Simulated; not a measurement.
# Sc6RhTe2, a composed functional: a self-consistent calculation at fixed positions

Program: an electronic-structure code (development build), plane waves with its own PAW datasets. The cell matches entry 4344167 of the Crystallography Open Database, at 0.996 times its volume per atom.

## Input

Lengths are in Å, energies in eV and positions fractional. Keys for the starting density, mixing and convergence are left out.

```yaml
crystal:
  lattice:
    - [3.85422, 6.6757, 0.0]
    - [-3.85422, 6.6757, 0.0]
    - [0.0, 0.0, 3.833146]
  atoms:
    - { symbol: Sc, position: [0.242, 0.758, 0.0] }
    - { symbol: Sc, position: [0.758, 0.0, 0.0] }
    - { symbol: Sc, position: [0.0, 0.242, 0.0] }
    - { symbol: Sc, position: [0.6068, 0.3932, 0.5] }
    - { symbol: Sc, position: [0.3932, 0.0, 0.5] }
    - { symbol: Sc, position: [0.0, 0.6068, 0.5] }
    - { symbol: Rh, position: [0.0, 0.0, 0.5] }
    - { symbol: Te, position: [0.3333, 0.3334, 0.0] }
    - { symbol: Te, position: [0.6667, 0.6666, 0.0] }
kpoints:
  mp_grid: { grid: [2, 2, 3], shift: [0, 0, 0] }
magnetization:
  spin_polarized: false
scf:
  occupations: { method: fermi_dirac, width: 0.0341 }
hamiltonian:
  pseudopotentials: { kind: paw }
  xc:
    exchange: pbe
    correlation: pbe
    exx: { coeff: 0.15, omega: 0.174 }
basis:
  ecutwfc: 420
```

## Result

The hybrid ran on the mesh above. Its free energy and density were then corrected to a 3×3×5 mesh, by adding the change that a PBE run showed between the two meshes.

- Free energy: -33191.9087 eV per cell, -3687.9899 eV per atom (its zero depends on the PAW datasets)
- Valence electrons: 115
- k-points at the start of the run: 6
- Spin: not polarised

Electrons near each atom are the smooth valence density's integral over a sphere (radii in Å: Sc 1.40, Rh 1.40, Te 1.40). The spheres may overlap, only waves up to 11 Å⁻¹ are summed, and the values aren't ionic charges.

| Atom | Electrons |
|---|---|
| Sc 1 | 9.58 |
| Sc 2 | 9.58 |
| Sc 3 | 9.58 |
| Sc 4 | 9.45 |
| Sc 5 | 9.45 |
| Sc 6 | 9.45 |
| Rh 7 | 16.43 |
| Te 8 | 14.29 |
| Te 9 | 14.29 |

Long-wave Fourier components of the smooth valence density, as its integral over the cell times exp(-iG·r), in electrons:

| h k l | d, Å | Re | Im |
|---|---|---|---|
| 0 1 0 | 6.676 | 6.55 | 0.00 |
| 1 0 0 | 6.676 | 6.56 | 0.00 |
| 1 1 0 | 6.676 | 6.56 | 0.00 |
| 1 2 0 | 3.854 | 18.4 | -2.45 |
| 1 -1 0 | 3.854 | 18.4 | -2.45 |
| 2 1 0 | 3.854 | 18.4 | 2.45 |
| 0 0 1 | 3.833 | 9.67 | 0.00 |
| 0 2 0 | 3.338 | 4.45 | 0.00 |
| 2 0 0 | 3.338 | 4.42 | 0.00 |
| 2 2 0 | 3.338 | 4.42 | 0.00 |
| 0 1 1 | 3.324 | -10.5 | 0.00 |
| 0 1 -1 | 3.324 | -10.5 | 0.00 |
| 1 0 1 | 3.324 | -10.5 | 0.00 |
| 1 0 -1 | 3.324 | -10.5 | 0.00 |

This state isn't known to be the ground state.
